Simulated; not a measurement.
# RbO3, PBE: a self-consistent calculation at fixed positions

Program: an electronic-structure code (development build), plane waves with its own PAW datasets. The cell is a known structure type with other elements put in, then strained and with its atoms displaced. It was generated, and needn't be a real material.

## Input

Lengths are in Å, energies in eV and positions fractional. Keys for the starting density, mixing and convergence are left out.

```yaml
crystal:
  lattice:
    - [-2.046108, 3.568705, 2.990654]
    - [4.098629, 0.010346, -0.007956]
    - [2.064233, 3.587826, -3.001095]
  atoms:
    - { symbol: Rb, position: [0.002047, 0.005005, 0.003281] }
    - { symbol: O, position: [0.398562, 0.393407, 0.604195] }
    - { symbol: O, position: [0.663528, 0.499687, 0.666294] }
    - { symbol: O, position: [0.334781, 0.489905, 0.336926] }
kpoints:
  mp_grid: { grid: [4, 5, 4], shift: [0.0, 0.5, 0.0] }
magnetization:
  spin_polarized: false
scf:
  occupations: { method: fermi_dirac }
  lower_state_search: "off"
hamiltonian:
  pseudopotentials: { kind: paw }
  xc: pbe
basis:
  ecutwfc: 420
```

## Result

- Free energy: -4963.8358 eV per cell, -1240.9590 eV per atom (its zero depends on the PAW datasets)
- Energy extrapolated to zero smearing: -4963.7721 eV per cell
- Valence electrons: 27
- k-points at the start of the run: 42
- Spin: not polarised

Electrons near each atom are the smooth valence density's integral over a sphere (radii in Å: Rb 1.40, O 0.95). The spheres may overlap, only waves up to 11 Å⁻¹ are summed, and the values aren't ionic charges.

| Atom | Electrons |
|---|---|
| Rb 1 | 7.49 |
| O 2 | 6.09 |
| O 3 | 5.78 |
| O 4 | 5.75 |

Long-wave Fourier components of the smooth valence density, as its integral over the cell times exp(-iG·r), in electrons:

| h k l | d, Å | Re | Im |
|---|---|---|---|
| 0 0 1 | 4.597 | -3.26 | 2.99 |
| 1 0 0 | 4.584 | -3.33 | -3.11 |
| 1 0 1 | 3.578 | 4.85 | -0.22 |
| 0 1 1 | 3.564 | 14.4 | -0.09 |
| 1 -1 0 | 3.549 | 14.9 | -0.19 |
| 1 -1 -1 | 3.388 | -8.12 | -2.30 |
| 0 1 0 | 3.375 | -7.98 | -3.27 |
| 1 0 -1 | 2.992 | 13.8 | 4.17 |
| 0 1 2 | 2.467 | 4.16 | 2.00 |
| 1 1 1 | 2.458 | 4.15 | -2.30 |
| 2 -1 0 | 2.453 | 3.61 | -2.12 |
| 1 -1 1 | 2.452 | 3.81 | 2.15 |
| 0 0 2 | 2.299 | -0.07 | -3.24 |
| 1 -1 -2 | 2.297 | 6.73 | 3.28 |

This state isn't known to be the ground state.
